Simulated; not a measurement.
# O2Sm2S, PBEsol +U: a self-consistent calculation at fixed positions

Program: an electronic-structure code (development build), plane waves with its own PAW datasets. The cell is strained, with displaced atoms. It was generated, and needn't be a real material.

## Input

Lengths are in Å, energies in eV and positions fractional. Keys for the starting density, mixing and convergence are left out.

```yaml
crystal:
  lattice:
    - [1.913897, 3.295485, -0.003407]
    - [-1.902816, 3.289088, -0.002205]
    - [-0.002075, -0.005592, 6.545203]
  symmetry: { detect: false, time_reversal: true }
  atoms:
    - { symbol: O, position: [0.648729, 0.665691, 0.636909] }
    - { symbol: O, position: [0.319208, 0.356206, 0.365581] }
    - { symbol: Sm, position: [0.676635, 0.675065, 0.264266] }
    - { symbol: Sm, position: [0.338332, 0.327057, 0.713839] }
    - { symbol: S, position: [0.973616, 0.006152, 0.003126] }
kpoints:
  mp_grid: { grid: [5, 6, 3], shift: [0.5, 0.0, 0.0] }
magnetization:
  spin_polarized: false
scf:
  occupations: { method: fermi_dirac }
hamiltonian:
  pseudopotentials: { kind: paw }
  xc: pbesol
  hubbard:
    projectors: all-electron-ortho-atomic
    sites: [{ species: Sm, l: f, u_eff: 4.96 }]
basis:
  ecutwfc: 420
```

## Result

- Free energy: -18291.7996 eV per cell, -3658.3599 eV per atom (its zero depends on the PAW datasets)
- Energy extrapolated to zero smearing: -18291.7093 eV per cell
- Valence electrons: 50
- k-points at the start of the run: 46
- Spin: not polarised

Electrons near each atom are the smooth valence density's integral over a sphere (radii in Å: O 0.95, Sm 1.40, S 1.32). The spheres may overlap, only waves up to 11 Å⁻¹ are summed, and the values aren't ionic charges.

| Atom | Electrons |
|---|---|
| O 1 | 5.70 |
| O 2 | 5.70 |
| Sm 3 | 13.81 |
| Sm 4 | 13.85 |
| S 5 | 5.46 |

Eigenvalues of the Hubbard occupation matrices (for one spin):

- Sm 3 4f: 0.01 0.01 0.02 0.02 0.60 0.99 0.99
- Sm 4 4f: 0.01 0.01 0.02 0.02 0.58 0.99 0.99

Long-wave Fourier components of the smooth valence density, as its integral over the cell times exp(-iG·r), in electrons:

| h k l | d, Å | Re | Im |
|---|---|---|---|
| 0 0 1 | 6.545 | -6.64 | -0.34 |
| 1 0 0 | 3.307 | -11.0 | 0.45 |
| 0 1 0 | 3.297 | -11.0 | 0.33 |
| 1 1 0 | 3.292 | -11.4 | 0.81 |
| 0 0 2 | 3.273 | -15.8 | -2.54 |
| 1 0 -1 | 2.953 | -1.93 | 3.01 |
| 1 0 1 | 2.950 | 15.8 | 0.48 |
| 0 1 -1 | 2.945 | -2.11 | 0.44 |
| 0 1 1 | 2.944 | 16.4 | 1.01 |
| 1 1 -1 | 2.943 | 14.3 | -1.63 |
| 1 1 1 | 2.939 | -1.28 | 0.30 |
| 1 0 -2 | 2.328 | 5.02 | -2.09 |
| 1 0 2 | 2.325 | 10.5 | 0.94 |
| 0 1 -2 | 2.323 | 5.09 | -1.01 |

This state isn't known to be the ground state.
